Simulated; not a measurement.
# F6KAgCs2, r2SCAN: a self-consistent calculation at fixed positions

Program: an electronic-structure code (development build), plane waves with its own PAW datasets. The cell is disordered. It was generated, and needn't be a real material. It carries a charge of -1 e.

## Input

Lengths are in Å, energies in eV and positions fractional. Keys for the starting density, mixing and convergence are left out.

```yaml
crystal:
  lattice:
    - [6.583851, 0.73159, 0.389182]
    - [0.521034, 5.463071, 0.429501]
    - [0.103146, -0.335882, 5.620809]
  atoms:
    - { symbol: F, position: [0.849242, 0.897085, 0.402508] }
    - { symbol: F, position: [0.080217, 0.729497, 0.546596] }
    - { symbol: F, position: [0.623691, 0.901582, 0.566693] }
    - { symbol: F, position: [0.712897, 0.08239, 0.130758] }
    - { symbol: F, position: [0.260076, 0.232279, 0.582244] }
    - { symbol: F, position: [0.373776, 0.934847, 0.651753] }
    - { symbol: K, position: [0.079052, 0.089814, 0.965236] }
    - { symbol: Ag, position: [0.847191, 0.688099, 0.978057] }
    - { symbol: Cs, position: [0.815001, 0.404116, 0.486907] }
    - { symbol: Cs, position: [0.411384, 0.499825, 0.026111] }
kpoints:
  mp_grid: { grid: [3, 4, 3], shift: [0.5, 0.0, 0.5] }
magnetization:
  spin_polarized: false
scf:
  occupations: { method: fermi_dirac }
  lower_state_search: "off"
hamiltonian:
  pseudopotentials: { kind: paw }
  xc: r2scan
total_charge: -1
basis:
  ecutwfc: 500
```

## Result

- Free energy: -25363.3658 eV per cell, -2536.3366 eV per atom (its zero depends on the PAW datasets)
- Energy extrapolated to zero smearing: -25363.3104 eV per cell
- Valence electrons: 89
- k-points at the start of the run: 19
- Spin: not polarised

Electrons near each atom are the smooth valence density's integral over a sphere (radii in Å: F 0.96, K 1.40, Ag 1.40, Cs 1.40). The spheres may overlap, only waves up to 11 Å⁻¹ are summed, and the values aren't ionic charges.

| Atom | Electrons |
|---|---|
| F 1 | 6.68 |
| F 2 | 6.66 |
| F 3 | 6.61 |
| F 4 | 6.73 |
| F 5 | 6.70 |
| F 6 | 6.67 |
| K 7 | 7.91 |
| Ag 8 | 18.00 |
| Cs 9 | 6.76 |
| Cs 10 | 6.72 |

Long-wave Fourier components of the smooth valence density, as the integral over the cell of the density times exp(-iG·r), in electrons:

| h k l | d, Å | Re | Im |
|---|---|---|---|
| 1 0 0 | 6.476 | 12.0 | 15.1 |
| 0 0 1 | 5.618 | 0.55 | 7.00 |
| 0 1 0 | 5.384 | 10.7 | 15.0 |
| 1 1 0 | 4.639 | -17.5 | 8.57 |
| 1 0 1 | 4.393 | 18.1 | 7.52 |
| 1 0 -1 | 4.109 | -6.54 | 11.7 |
| 0 1 1 | 3.899 | -12.9 | 3.89 |
| 0 1 -1 | 3.876 | -5.42 | 1.33 |
| 1 -1 0 | 3.774 | 10.9 | -7.98 |
| 1 1 1 | 3.675 | 13.7 | -9.01 |
| 1 1 -1 | 3.487 | -8.44 | 9.69 |
| 2 0 0 | 3.238 | -12.2 | 12.3 |
| 1 -1 1 | 3.185 | 19.8 | -5.42 |
| 1 -1 -1 | 3.083 | 5.63 | -3.08 |

This state isn't known to be the ground state.
